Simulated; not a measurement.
# SnSe2, PBE: a self-consistent calculation at fixed positions

Program: an electronic-structure code (development build), plane waves with its own PAW datasets. The cell matches entry 1548806 of the Crystallography Open Database, at 1.019 times its volume per atom.

## Input

Lengths are in Å, energies in eV and positions fractional. Keys for the starting density, mixing and convergence are left out.

```yaml
crystal:
  lattice:
    - [3.83098477, 0.0, 0.0]
    - [-1.91549239, 3.31773143, 0.0]
    - [0.0, 0.0, 6.16660748]
  atoms:
    - { symbol: Sn, position: [0.0, 0.0, 0.0] }
    - { symbol: Se, position: [0.3333, 0.6667, 0.249] }
    - { symbol: Se, position: [0.6667, 0.3333, 0.751] }
kpoints:
  mp_grid: { grid: [5, 5, 3], shift: [0.0, 0.0, 0.0] }
magnetization:
  spin_polarized: false
scf:
  occupations: { method: gaussian, width: 0.011 }
  lower_state_search: "off"
hamiltonian:
  pseudopotentials: { kind: paw }
  xc: pbe
basis:
  ecutwfc: 420
```

## Result

- Free energy: -16963.2760 eV per cell, -5654.4253 eV per atom (its zero depends on the PAW datasets)
- Energy extrapolated to zero smearing: -16963.2760 eV per cell
- Valence electrons: 46
- k-points at the start of the run: 24
- Spin: not polarised

Electrons near each atom are the smooth valence density's integral over a sphere (radii in Å: Sn 1.40, Se 1.40). The spheres may overlap, only waves up to 11 Å⁻¹ are summed, and the values aren't ionic charges.

| Atom | Electrons |
|---|---|
| Sn 1 | 12.24 |
| Se 2 | 15.05 |
| Se 3 | 15.05 |

Long-wave Fourier components of the smooth valence density, as its integral over the cell times exp(-iG·r), in electrons:

| h k l | d, Å | Re | Im |
|---|---|---|---|
| 0 0 1 | 6.167 | 12.1 | 0.00 |
| 0 1 0 | 3.318 | -2.82 | 0.00 |
| 1 0 0 | 3.318 | -2.82 | 0.00 |
| 1 -1 0 | 3.318 | -2.83 | 0.00 |
| 0 0 2 | 3.083 | -13.8 | 0.00 |
| 0 1 1 | 2.922 | 26.4 | 0.00 |
| 0 1 -1 | 2.922 | -10.7 | 0.00 |
| 1 0 1 | 2.922 | -10.7 | 0.00 |
| 1 0 -1 | 2.922 | 26.4 | 0.00 |
| 1 -1 1 | 2.922 | 26.4 | 0.00 |
| 1 -1 -1 | 2.922 | -10.7 | 0.00 |
| 0 1 2 | 2.259 | 15.1 | 0.00 |
| 0 1 -2 | 2.259 | 14.5 | 0.00 |
| 1 0 2 | 2.259 | 14.5 | 0.00 |

This state isn't known to be the ground state.
